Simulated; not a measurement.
# AsLa, a composed functional: a self-consistent calculation at fixed positions

Program: an electronic-structure code (development build), plane waves with its own PAW datasets. The cell is a known structure type with other elements put in, at an estimated volume. It was generated, and needn't be a real material.

## Input

Lengths are in Å, energies in eV and positions fractional. Keys for the starting density, mixing and convergence are left out.

```yaml
crystal:
  lattice:
    - [0.0, 3.036848, 3.036848]
    - [3.036848, 0.0, 3.036848]
    - [3.036848, 3.036848, 0.0]
  atoms:
    - { symbol: As, position: [0.0, 0.0, 0.0] }
    - { symbol: La, position: [0.5, 0.5, 0.5] }
kpoints:
  mp_grid: { grid: [3, 3, 3], shift: [0, 0, 0] }
magnetization:
  spin_polarized: false
scf:
  occupations: { method: gaussian, width: 0.1336 }
hamiltonian:
  pseudopotentials: { kind: paw }
  xc:
    exchange: pbe
    correlation: pbe
    exx: { coeff: 0.257, omega: 0.175 }
basis:
  ecutwfc: 420
```

## Result

The hybrid ran on the mesh above. Its free energy and density were then corrected to a 5×5×5 mesh, by adding the change that a PBE run showed between the two meshes.

- Free energy: -11115.4482 eV per cell, -5557.7241 eV per atom (its zero depends on the PAW datasets)
- Valence electrons: 26
- k-points at the start of the run: 4
- Spin: not polarised

Electrons near each atom are the smooth valence density's integral over a sphere (radii in Å: As 1.40, La 1.40). The spheres may overlap, only waves up to 11 Å⁻¹ are summed, and the values aren't ionic charges.

| Atom | Electrons |
|---|---|
| As 1 | 14.28 |
| La 2 | 8.14 |

Long-wave Fourier components of the smooth valence density, as its integral over the cell times exp(-iG·r), in electrons:

| h k l | d, Å | Re | Im |
|---|---|---|---|
| 1 1 1 | 3.507 | 6.17 | 0.00 |
| 0 0 1 | 3.507 | 6.17 | 0.00 |
| 0 1 0 | 3.507 | 6.17 | 0.00 |
| 1 0 0 | 3.507 | 6.17 | 0.00 |
| 0 1 1 | 3.037 | 14.3 | 0.00 |
| 1 0 1 | 3.037 | 14.3 | 0.00 |
| 1 1 0 | 3.037 | 14.3 | 0.00 |
| 1 2 1 | 2.147 | 9.43 | 0.00 |
| 2 1 1 | 2.147 | 9.43 | 0.00 |
| 0 1 -1 | 2.147 | 9.43 | 0.00 |
| 1 0 -1 | 2.147 | 9.43 | 0.00 |
| 1 1 2 | 2.147 | 9.43 | 0.00 |
| 1 -1 0 | 2.147 | 9.43 | 0.00 |
| 0 2 1 | 1.831 | 5.43 | 0.00 |

This state isn't known to be the ground state.
